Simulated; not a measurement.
# CsSbF6, r2SCAN: a self-consistent calculation at fixed positions

Program: an electronic-structure code (development build), plane waves with its own PAW datasets. The cell matches entry 1529843 of the Crystallography Open Database, at 1.016 times its volume per atom.

## Input

Lengths are in Å, energies in eV and positions fractional. Keys for the starting density, mixing and convergence are left out.

```yaml
crystal:
  lattice:
    - [3.972664, 2.293621, 2.768068]
    - [-3.972664, 2.293621, 2.768068]
    - [0.0, -4.587241, 2.768068]
  atoms:
    - { symbol: Cs, position: [0.5, 0.5, 0.5] }
    - { symbol: Sb, position: [0.0, 0.0, 0.0] }
    - { symbol: F, position: [0.1993, 0.2839, 0.9179] }
    - { symbol: F, position: [0.9179, 0.1993, 0.2839] }
    - { symbol: F, position: [0.2839, 0.9179, 0.1993] }
    - { symbol: F, position: [0.8007, 0.7161, 0.0821] }
    - { symbol: F, position: [0.0821, 0.8007, 0.7161] }
    - { symbol: F, position: [0.7161, 0.0821, 0.8007] }
kpoints:
  mp_grid: { grid: [4, 4, 4], shift: [0.0, 0.0, 0.0] }
magnetization:
  spin_polarized: false
scf:
  occupations: { method: gaussian, width: 0.0305 }
  lower_state_search: "off"
hamiltonian:
  pseudopotentials: { kind: paw }
  xc: r2scan
basis:
  ecutwfc: 500
```

## Result

- Free energy: -17048.5701 eV per cell, -2131.0713 eV per atom (its zero depends on the PAW datasets)
- Energy extrapolated to zero smearing: -17048.5701 eV per cell
- Valence electrons: 66
- k-points at the start of the run: 14
- Spin: not polarised

Electrons near each atom are the smooth valence density's integral over a sphere (radii in Å: Cs 1.40, Sb 1.40, F 0.96). The spheres may overlap, only waves up to 11 Å⁻¹ are summed, and the values aren't ionic charges.

| Atom | Electrons |
|---|---|
| Cs 1 | 6.69 |
| Sb 2 | 14.42 |
| F 3 | 6.78 |
| F 4 | 6.78 |
| F 5 | 6.78 |
| F 6 | 6.78 |
| F 7 | 6.78 |
| F 8 | 6.78 |

Long-wave Fourier components of the smooth valence density, as the integral over the cell of the density times exp(-iG·r), in electrons:

| h k l | d, Å | Re | Im |
|---|---|---|---|
| 0 0 1 | 5.298 | 18.5 | 0.00 |
| 0 1 0 | 5.298 | 18.5 | 0.00 |
| 1 0 0 | 5.298 | 18.5 | 0.00 |
| 0 1 -1 | 3.973 | 14.9 | 0.00 |
| 1 0 -1 | 3.973 | 14.9 | 0.00 |
| 1 -1 0 | 3.973 | 14.9 | 0.00 |
| 0 1 1 | 3.555 | 14.2 | 0.00 |
| 1 0 1 | 3.555 | 14.2 | 0.00 |
| 1 1 0 | 3.555 | 14.2 | 0.00 |
| 1 1 -1 | 3.178 | 12.2 | 0.00 |
| 1 -1 1 | 3.178 | 12.2 | 0.00 |
| 1 -1 -1 | 3.178 | 12.2 | 0.00 |
| 1 1 1 | 2.768 | -20.0 | 0.00 |
| 0 0 2 | 2.649 | -2.20 | 0.00 |

This state isn't known to be the ground state.
